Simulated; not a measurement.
# Sc2Ru4, PBE: a self-consistent calculation at fixed positions

Program: an electronic-structure code (development build), plane waves with its own PAW datasets. The cell is a crystal's, with a point defect. It was generated, and needn't be a real material.

## Input

Lengths are in Å, energies in eV and positions fractional. Keys for the starting density, mixing and convergence are left out.

```yaml
crystal:
  lattice:
    - [0.006676, 3.668807, 3.664021]
    - [3.656302, 0.002356, 3.668341]
    - [3.646879, 3.663704, 0.011779]
  atoms:
    - { symbol: Sc, position: [0.648424, 0.613706, 0.636801] }
    - { symbol: Ru, position: [0.129093, 0.600732, 0.629632] }
    - { symbol: Ru, position: [0.647294, 0.617304, 0.105457] }
    - { symbol: Ru, position: [0.606359, 0.129172, 0.65509] }
    - { symbol: Ru, position: [0.984422, 0.961983, 0.042185] }
    - { symbol: Sc, position: [0.293728, 0.212467, 0.254377] }
kpoints:
  mp_grid: { grid: [4, 4, 4], shift: [0.0, 0.5, 0.5] }
magnetization:
  spin_polarized: false
scf:
  occupations: { method: fermi_dirac }
  lower_state_search: "off"
hamiltonian:
  pseudopotentials: { kind: paw }
  xc: pbe
basis:
  ecutwfc: 420
```

## Result

- Free energy: -27786.0143 eV per cell, -4631.0024 eV per atom (its zero depends on the PAW datasets)
- Energy extrapolated to zero smearing: -27785.8770 eV per cell
- Valence electrons: 86
- k-points at the start of the run: 32
- Spin: not polarised

Electrons near each atom are the smooth valence density's integral over a sphere (radii in Å: Sc 1.40, Ru 1.40). The spheres may overlap, only waves up to 11 Å⁻¹ are summed, and the values aren't ionic charges.

| Atom | Electrons |
|---|---|
| Sc 1 | 10.27 |
| Ru 2 | 15.37 |
| Ru 3 | 15.38 |
| Ru 4 | 15.37 |
| Ru 5 | 14.86 |
| Sc 6 | 9.59 |

Long-wave Fourier components of the smooth valence density, as its integral over the cell times exp(-iG·r), in electrons:

| h k l | d, Å | Re | Im |
|---|---|---|---|
| 1 1 1 | 4.232 | -6.35 | -12.5 |
| 0 1 0 | 4.228 | -2.85 | 7.02 |
| 1 0 0 | 4.221 | -3.36 | 8.51 |
| 0 0 1 | 4.214 | 0.69 | 6.41 |
| 1 0 1 | 3.665 | 2.45 | 4.32 |
| 1 1 0 | 3.660 | -0.77 | 7.79 |
| 0 1 1 | 3.648 | 5.96 | 1.63 |
| 2 1 1 | 2.592 | 16.3 | -0.09 |
| 1 2 1 | 2.590 | 15.8 | 7.69 |
| 0 1 -1 | 2.587 | 9.74 | 7.05 |
| 1 -1 0 | 2.587 | 10.2 | -6.34 |
| 1 1 2 | 2.585 | 16.2 | -3.89 |
| 1 0 -1 | 2.578 | 10.1 | 5.81 |
| 2 1 2 | 2.211 | 12.7 | -12.8 |

This state isn't known to be the ground state.
